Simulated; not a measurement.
# Sb4Au2I2, a composed functional: a self-consistent calculation at fixed positions

Program: an electronic-structure code (development build), plane waves with its own PAW datasets. The cell is a known structure type with other elements put in, then strained and with its atoms displaced. It was generated, and needn't be a real material.

## Input

Lengths are in Å, energies in eV and positions fractional. Keys for the starting density, mixing and convergence are left out.

```yaml
crystal:
  lattice:
    - [4.000123, -0.00151, 0.022354]
    - [-0.004684, 12.372279, 0.018859]
    - [0.02613, 0.007108, 4.696826]
  atoms:
    - { symbol: Sb, position: [0.498015, 0.068471, 0.207555] }
    - { symbol: Sb, position: [0.507855, 0.406938, 0.236009] }
    - { symbol: Sb, position: [0.514569, 0.908626, 0.835687] }
    - { symbol: Sb, position: [0.511168, 0.587254, 0.809223] }
    - { symbol: Au, position: [0.983167, 0.990112, 0.514462] }
    - { symbol: Au, position: [0.02664, 0.493151, 0.492999] }
    - { symbol: I, position: [0.004502, 0.252805, 0.735381] }
    - { symbol: I, position: [0.991261, 0.757104, 0.273378] }
kpoints:
  mp_grid: { grid: [5, 2, 4], shift: [0.5, 0.0, 0.0] }
magnetization:
  spin_polarized: false
scf:
  occupations: { method: methfessel_paxton, width: 0.3 }
  lower_state_search: "off"
hamiltonian:
  pseudopotentials: { kind: paw }
  xc: { exchange: r2scan, correlation: pbesol }
basis:
  ecutwfc: 500
```

## Result

- Free energy: -67462.8118 eV per cell, -8432.8515 eV per atom (its zero depends on the PAW datasets)
- Energy extrapolated to zero smearing: -67462.8145 eV per cell
- Valence electrons: 132
- k-points at the start of the run: 22
- Spin: not polarised

Electrons near each atom are the smooth valence density's integral over a sphere (radii in Å: Sb 1.40, Au 1.40, I 1.40). The spheres may overlap, only waves up to 11 Å⁻¹ are summed, and the values aren't ionic charges.

| Atom | Electrons |
|---|---|
| Sb 1 | 13.13 |
| Sb 2 | 13.07 |
| Sb 3 | 13.12 |
| Sb 4 | 12.96 |
| Au 5 | 18.02 |
| Au 6 | 18.04 |
| I 7 | 15.04 |
| I 8 | 15.05 |

Long-wave Fourier components of the smooth valence density, as its integral over the cell times exp(-iG·r), in electrons:

| h k l | d, Å | Re | Im |
|---|---|---|---|
| 0 1 0 | 12.372 | 1.31 | 1.69 |
| 0 2 0 | 6.186 | 28.3 | 7.70 |
| 0 0 1 | 4.697 | -19.6 | -1.17 |
| 0 1 1 | 4.395 | 7.45 | 2.34 |
| 0 1 -1 | 4.386 | -1.02 | 2.64 |
| 0 3 0 | 4.124 | 2.99 | 1.39 |
| 1 0 0 | 4.000 | 10.2 | 1.59 |
| 1 -1 0 | 3.807 | 1.62 | 4.20 |
| 1 1 0 | 3.805 | -2.08 | 2.72 |
| 0 2 1 | 3.746 | -15.5 | -4.81 |
| 0 2 -1 | 3.735 | -21.3 | -0.79 |
| 1 -2 0 | 3.360 | -14.4 | -2.60 |
| 1 2 0 | 3.358 | -15.9 | 2.01 |
| 0 3 1 | 3.104 | -53.6 | 3.62 |

This state isn't known to be the ground state.
